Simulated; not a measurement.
# In3La, PBE0: a self-consistent calculation at fixed positions

Program: an electronic-structure code (development build), plane waves with its own PAW datasets. The cell is a known structure type with other elements put in, at an estimated volume. It was generated, and needn't be a real material.

## Input

Lengths are in Å, energies in eV and positions fractional. Keys for the starting density, mixing and convergence are left out.

```yaml
crystal:
  lattice:
    - [4.682265, 0.0, 0.0]
    - [0.0, 4.682265, 0.0]
    - [0.0, 0.0, 4.682265]
  atoms:
    - { symbol: In, position: [0.0, 0.5, 0.5] }
    - { symbol: In, position: [0.5, 0.0, 0.5] }
    - { symbol: In, position: [0.5, 0.5, 0.0] }
    - { symbol: La, position: [0.0, 0.0, 0.0] }
kpoints:
  mp_grid: { grid: [2, 2, 2], shift: [0, 0, 0] }
magnetization:
  spin_polarized: false
scf:
  occupations: { method: fermi_dirac }
hamiltonian:
  pseudopotentials: { kind: paw }
  xc: pbe0
basis:
  ecutwfc: 420
```

## Result

The hybrid ran on the mesh above. Its free energy and density were then corrected to a 4×4×4 mesh, by adding the change that a PBE run showed between the two meshes.

- Free energy: -23058.7426 eV per cell, -5764.6857 eV per atom (its zero depends on the PAW datasets)
- Valence electrons: 50
- k-points at the start of the run: 4
- Spin: not polarised

Electrons near each atom are the smooth valence density's integral over a sphere (radii in Å: In 1.40, La 1.40). The spheres may overlap, only waves up to 11 Å⁻¹ are summed, and the values aren't ionic charges.

| Atom | Electrons |
|---|---|
| In 1 | 11.47 |
| In 2 | 11.47 |
| In 3 | 11.47 |
| La 4 | 8.26 |

Long-wave Fourier components of the smooth valence density, as its integral over the cell times exp(-iG·r), in electrons:

| h k l | d, Å | Re | Im |
|---|---|---|---|
| 0 0 1 | 4.682 | -3.16 | 0.00 |
| 0 1 0 | 4.682 | -3.16 | 0.00 |
| 1 0 0 | 4.682 | -3.16 | 0.00 |
| 0 1 1 | 3.311 | -3.64 | 0.00 |
| 0 1 -1 | 3.311 | -3.64 | 0.00 |
| 1 0 1 | 3.311 | -3.64 | 0.00 |
| 1 0 -1 | 3.311 | -3.64 | 0.00 |
| 1 1 0 | 3.311 | -3.64 | 0.00 |
| 1 -1 0 | 3.311 | -3.64 | 0.00 |
| 1 1 1 | 2.703 | 23.7 | 0.00 |
| 1 1 -1 | 2.703 | 23.7 | 0.00 |
| 1 -1 1 | 2.703 | 23.7 | 0.00 |
| 1 -1 -1 | 2.703 | 23.7 | 0.00 |
| 0 0 2 | 2.341 | 19.8 | 0.00 |

This state isn't known to be the ground state.
